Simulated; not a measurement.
# Mn4Ca4Ge4, PBE: a self-consistent calculation at fixed positions

Program: an electronic-structure code (development build), plane waves with its own PAW datasets. The cell is strained, with displaced atoms. It was generated, and needn't be a real material.

## Input

Lengths are in Å, energies in eV and positions fractional. Keys for the starting density, mixing and convergence are left out.

```yaml
crystal:
  lattice:
    - [4.125154, -0.058314, -7.231423]
    - [-0.038942, 4.284018, 0.011271]
    - [4.086601, -0.01957, 7.208991]
  atoms:
    - { symbol: Mn, position: [0.006771, 0.985621, 0.966245] }
    - { symbol: Mn, position: [0.478843, 0.928746, 0.467624] }
    - { symbol: Mn, position: [0.259857, 0.583826, 0.256937] }
    - { symbol: Mn, position: [0.738592, 0.520832, 0.73113] }
    - { symbol: Ca, position: [0.416469, 0.976911, 0.086245] }
    - { symbol: Ca, position: [0.924759, 0.055687, 0.608913] }
    - { symbol: Ca, position: [0.346147, 0.480732, 0.663212] }
    - { symbol: Ca, position: [0.812878, 0.491257, 0.142064] }
    - { symbol: Ge, position: [0.107504, 0.963986, 0.34969] }
    - { symbol: Ge, position: [0.651629, 0.961868, 0.852916] }
    - { symbol: Ge, position: [0.105786, 0.523976, 0.911798] }
    - { symbol: Ge, position: [0.58587, 0.532037, 0.368717] }
kpoints:
  mp_grid: { grid: [3, 4, 3], shift: [0.0, 0.0, 0.0] }
magnetization:
  spin_polarized: false
scf:
  occupations: { method: fermi_dirac }
  lower_state_search: "off"
hamiltonian:
  pseudopotentials: { kind: paw }
  xc: pbe
basis:
  ecutwfc: 420
```

## Result

- Free energy: -40043.0700 eV per cell, -3336.9225 eV per atom (its zero depends on the PAW datasets)
- Energy extrapolated to zero smearing: -40042.7945 eV per cell
- Valence electrons: 156
- k-points at the start of the run: 19
- Spin: not polarised

Electrons near each atom are the smooth valence density's integral over a sphere (radii in Å: Mn 1.40, Ca 1.40, Ge 1.40). The spheres may overlap, only waves up to 11 Å⁻¹ are summed, and the values aren't ionic charges.

| Atom | Electrons |
|---|---|
| Mn 1 | 14.53 |
| Mn 2 | 14.58 |
| Mn 3 | 14.66 |
| Mn 4 | 14.41 |
| Ca 5 | 8.57 |
| Ca 6 | 8.55 |
| Ca 7 | 8.49 |
| Ca 8 | 8.47 |
| Ge 9 | 12.93 |
| Ge 10 | 13.05 |
| Ge 11 | 13.23 |
| Ge 12 | 13.22 |

Long-wave Fourier components of the smooth valence density, as the integral over the cell of the density times exp(-iG·r), in electrons:

| h k l | d, Å | Re | Im |
|---|---|---|---|
| 1 0 -1 | 7.220 | 51.7 | -4.99 |
| 1 0 0 | 7.154 | -1.46 | -0.85 |
| 0 0 1 | 7.121 | 1.84 | -1.15 |
| 0 1 0 | 4.283 | -0.13 | 21.1 |
| 2 0 -1 | 4.162 | -4.74 | -1.41 |
| 1 0 -2 | 4.143 | 0.78 | -6.26 |
| 1 0 1 | 4.105 | -0.86 | 7.51 |
| 1 -1 0 | 3.706 | 0.96 | 5.79 |
| 0 1 -1 | 3.693 | -6.90 | -2.56 |
| 1 -1 -1 | 3.692 | -1.33 | -1.42 |
| 1 1 -1 | 3.675 | -2.52 | 31.2 |
| 0 1 1 | 3.649 | 9.31 | -0.62 |
| 1 1 0 | 3.645 | 12.0 | -8.47 |
| 2 0 -2 | 3.610 | -8.89 | -12.8 |

This state isn't known to be the ground state. Spin polarisation was switched off, and a magnetic state may lie much lower.
